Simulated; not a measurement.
# Rb3Al6, r2SCAN: a self-consistent calculation at fixed positions

Program: an electronic-structure code (development build), plane waves with its own PAW datasets. The cell is a known structure type with other elements put in, at an estimated volume. It was generated, and needn't be a real material.

## Input

Lengths are in Å, energies in eV and positions fractional. Keys for the starting density, mixing and convergence are left out.

```yaml
crystal:
  lattice:
    - [5.647361, 0.0, 0.0]
    - [-2.82368, 4.890763, 0.0]
    - [0.0, 0.0, 7.866554]
  atoms:
    - { symbol: Rb, position: [0.5, 0.5, 0.1667] }
    - { symbol: Rb, position: [0.0, 0.5, 0.83337] }
    - { symbol: Rb, position: [0.5, 0.0, 0.50003] }
    - { symbol: Al, position: [0.8382, 0.1618, 0.1667] }
    - { symbol: Al, position: [0.6764, 0.8382, 0.83337] }
    - { symbol: Al, position: [0.8382, 0.6764, 0.50003] }
    - { symbol: Al, position: [0.1618, 0.8382, 0.1667] }
    - { symbol: Al, position: [0.3236, 0.1618, 0.83337] }
    - { symbol: Al, position: [0.1618, 0.3236, 0.50003] }
kpoints:
  mp_grid: { grid: [4, 4, 3], shift: [0.0, 0.0, 0.5] }
magnetization:
  spin_polarized: false
scf:
  occupations: { method: fermi_dirac, width: 0.0106 }
  lower_state_search: "off"
hamiltonian:
  pseudopotentials: { kind: paw }
  xc: r2scan
basis:
  ecutwfc: 500
```

## Result

- Free energy: -13067.7920 eV per cell, -1451.9769 eV per atom (its zero depends on the PAW datasets)
- Energy extrapolated to zero smearing: -13067.7920 eV per cell
- Valence electrons: 45
- k-points at the start of the run: 8
- Spin: not polarised

Electrons near each atom are the smooth valence density's integral over a sphere (radii in Å: Rb 1.40, Al 1.40). The spheres may overlap, only waves up to 11 Å⁻¹ are summed, and the values aren't ionic charges.

| Atom | Electrons |
|---|---|
| Rb 1 | 7.63 |
| Rb 2 | 7.63 |
| Rb 3 | 7.63 |
| Al 4 | 1.83 |
| Al 5 | 1.83 |
| Al 6 | 1.83 |
| Al 7 | 1.83 |
| Al 8 | 1.83 |
| Al 9 | 1.83 |

Long-wave Fourier components of the smooth valence density, as its integral over the cell times exp(-iG·r), in electrons:

| h k l | d, Å | Re | Im |
|---|---|---|---|
| 0 1 0 | 4.891 | -4.43 | 0.00 |
| 1 0 0 | 4.891 | -4.43 | 0.00 |
| 1 -1 0 | 4.891 | -4.43 | 0.00 |
| 0 1 1 | 4.154 | -8.95 | 0.00 |
| 0 1 -1 | 4.154 | -8.95 | 0.00 |
| 1 0 1 | 4.154 | 4.47 | 7.74 |
| 1 0 -1 | 4.154 | 4.47 | -7.74 |
| 1 -1 1 | 4.154 | 4.47 | -7.74 |
| 1 -1 -1 | 4.154 | 4.47 | 7.74 |
| 0 1 2 | 3.065 | 7.50 | 0.00 |
| 0 1 -2 | 3.065 | 7.50 | 0.00 |
| 1 0 2 | 3.065 | -3.75 | 6.49 |
| 1 0 -2 | 3.065 | -3.75 | -6.49 |
| 1 -1 2 | 3.065 | -3.75 | -6.49 |

This state isn't known to be the ground state.
